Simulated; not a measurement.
# Pt4Sb4Fe4, PBE with spin-orbit coupling: a self-consistent calculation at fixed positions

Program: an electronic-structure code (development build), plane waves with its own PAW datasets. The cell is strained, with displaced atoms. It was generated, and needn't be a real material.

## Input

Lengths are in Å, energies in eV and positions fractional. Keys for the starting density, mixing and convergence are left out.

```yaml
crystal:
  lattice:
    - [6.36861, 0.012185, 0.029303]
    - [0.012185, 6.297602, -0.007795]
    - [0.029303, -0.007795, 6.433819]
  atoms:
    - { symbol: Pt, position: [0.991655, 0.007506, 0.032691] }
    - { symbol: Pt, position: [0.497496, 0.0369, 0.492986] }
    - { symbol: Pt, position: [0.501576, 0.542385, 0.998534] }
    - { symbol: Pt, position: [0.020392, 0.491481, 0.499641] }
    - { symbol: Sb, position: [0.328426, 0.384546, 0.350399] }
    - { symbol: Sb, position: [0.145373, 0.622725, 0.840783] }
    - { symbol: Sb, position: [0.874405, 0.116963, 0.676901] }
    - { symbol: Sb, position: [0.61176, 0.853928, 0.11383] }
    - { symbol: Fe, position: [0.62083, 0.614928, 0.642653] }
    - { symbol: Fe, position: [0.928121, 0.350039, 0.088847] }
    - { symbol: Fe, position: [0.097887, 0.884247, 0.378303] }
    - { symbol: Fe, position: [0.399278, 0.103809, 0.889764] }
kpoints:
  mp_grid: { grid: [3, 3, 3], shift: [0.0, 0.0, 0.5] }
magnetization:
  noncollinear: true
  spin_orbit: true
scf:
  occupations: { method: fermi_dirac }
hamiltonian:
  pseudopotentials: { kind: paw_fr }
  xc: pbe
basis:
  ecutwfc: 420
```

## Result

- Free energy: -94090.0734 eV per cell, -7840.8395 eV per atom (its zero depends on the PAW datasets)
- Energy extrapolated to zero smearing: -94089.5999 eV per cell
- Valence electrons: 196
- k-points at the start of the run: 14
- Spin: spinor wavefunctions, with every site's spin moment under 0.01 μB

Electrons near each atom are the smooth valence density's integral over a sphere (radii in Å: Pt 1.40, Sb 1.40, Fe 1.40). The spheres may overlap, only waves up to 11 Å⁻¹ are summed, and the values aren't ionic charges.

| Atom | Electrons |
|---|---|
| Pt 1 | 17.23 |
| Pt 2 | 16.90 |
| Pt 3 | 17.36 |
| Pt 4 | 17.27 |
| Sb 5 | 13.35 |
| Sb 6 | 13.19 |
| Sb 7 | 13.11 |
| Sb 8 | 13.49 |
| Fe 9 | 15.18 |
| Fe 10 | 15.54 |
| Fe 11 | 15.28 |
| Fe 12 | 15.24 |

Long-wave Fourier components of the smooth valence density, as its integral over the cell times exp(-iG·r), in electrons:

| h k l | d, Å | Re | Im |
|---|---|---|---|
| 0 0 1 | 6.434 | 7.06 | 2.61 |
| 1 0 0 | 6.368 | 3.56 | -6.05 |
| 0 1 0 | 6.298 | 1.64 | -0.37 |
| 1 0 1 | 4.547 | -10.7 | -3.34 |
| 0 1 -1 | 4.506 | 4.86 | 2.87 |
| 1 0 -1 | 4.505 | 3.89 | 12.6 |
| 0 1 1 | 4.495 | 1.55 | -5.94 |
| 1 1 0 | 4.487 | -2.56 | -4.08 |
| 1 -1 0 | 4.469 | 1.38 | 12.2 |
| 1 1 1 | 3.688 | 20.2 | -11.0 |
| 1 -1 1 | 3.685 | 18.4 | 5.50 |
| 1 1 -1 | 3.672 | 16.5 | -15.0 |
| 1 -1 -1 | 3.656 | 14.3 | 18.6 |
| 0 0 2 | 3.217 | 39.4 | -1.31 |

A later search on this cell and these settings reached a state 343 meV per atom lower, so the state above isn't the ground state.
